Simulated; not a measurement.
# Ni2O4Ag4, r2SCAN: a self-consistent calculation at fixed positions

Program: an electronic-structure code (development build), plane waves with its own PAW datasets. The cell matches entry 1509682 of the Crystallography Open Database, at 1.006 times its volume per atom.

## Input

Lengths are in Å, energies in eV and positions fractional. Keys for the starting density, mixing and convergence are left out.

```yaml
crystal:
  lattice:
    - [5.05827743, 0.0, 0.0]
    - [0.0, 2.92037175, 0.0]
    - [1.68609916, 0.0, -8.04562467]
  atoms:
    - { symbol: Ni, position: [0.0, 0.0, 0.0], spin: 2.0 }
    - { symbol: Ni, position: [0.5, 0.5, 0.0], spin: -2.0 }
    - { symbol: O, position: [0.3894, 0.0, 0.8733], spin: 0.0 }
    - { symbol: O, position: [0.8894, 0.5, 0.8733], spin: 0.0 }
    - { symbol: O, position: [0.1106, 0.5, 0.1267], spin: 0.0 }
    - { symbol: O, position: [0.6106, 0.0, 0.1267], spin: 0.0 }
    - { symbol: Ag, position: [0.2911, 0.5, 0.64113], spin: 0.0 }
    - { symbol: Ag, position: [0.7911, 0.0, 0.64113], spin: 0.0 }
    - { symbol: Ag, position: [0.2089, 0.0, 0.35887], spin: 0.0 }
    - { symbol: Ag, position: [0.7089, 0.5, 0.35887], spin: 0.0 }
kpoints:
  mp_grid: { grid: [4, 6, 3], shift: [0.0, 0.0, 0.0] }
magnetization:
  spin_polarized: true
scf:
  occupations: { method: fermi_dirac }
hamiltonian:
  pseudopotentials: { kind: paw }
  xc: r2scan
basis:
  ecutwfc: 500
```

## Result

- Free energy: -44376.3839 eV per cell, -4437.6384 eV per atom (its zero depends on the PAW datasets)
- Energy extrapolated to zero smearing: -44376.3181 eV per cell
- Valence electrons: 136
- k-points at the start of the run: 28
- Spin: collinear
- Total spin moment of the cell: about 0.0 μB

Electrons near each atom are the smooth valence density's integral over a sphere (radii in Å: Ni 1.38, O 0.95, Ag 1.40). The spheres may overlap, only waves up to 11 Å⁻¹ are summed, and the values aren't ionic charges. The spin moments are the program's own, from other spheres that don't overlap.

| Atom | Electrons | Spin moment, μB |
|---|---|---|
| Ni 1 | 18.28 | 1.02 |
| Ni 2 | 18.28 | -1.02 |
| O 3 | 5.66 | 0.07 |
| O 4 | 5.66 | -0.07 |
| O 5 | 5.66 | -0.07 |
| O 6 | 5.66 | 0.07 |
| Ag 7 | 18.04 | 0.01 |
| Ag 8 | 18.04 | -0.01 |
| Ag 9 | 18.04 | -0.01 |
| Ag 10 | 18.04 | 0.01 |

Long-wave Fourier components of the smooth valence density, as the integral over the cell of the density times exp(-iG·r), in electrons:

| h k l | d, Å | Re | Im |
|---|---|---|---|
| 0 0 1 | 8.046 | 5.38 | 0.00 |
| 0 0 2 | 4.023 | 17.9 | 0.00 |
| 0 0 3 | 2.682 | 54.2 | 0.00 |
| 2 0 1 | 2.515 | 22.9 | 0.00 |
| 1 1 0 | 2.515 | 23.8 | 0.00 |
| 1 -1 0 | 2.515 | 23.8 | 0.00 |
| 2 0 0 | 2.475 | -10.4 | 0.00 |
| 1 1 1 | 2.475 | -16.1 | 0.00 |
| 1 -1 1 | 2.475 | -16.1 | 0.00 |
| 2 0 2 | 2.333 | 35.7 | 0.00 |
| 1 1 -1 | 2.333 | 32.7 | 0.00 |
| 1 -1 -1 | 2.333 | 32.7 | 0.00 |
| 2 0 -1 | 2.240 | 70.4 | 0.00 |
| 1 1 2 | 2.240 | 66.7 | 0.00 |

This state isn't known to be the ground state.
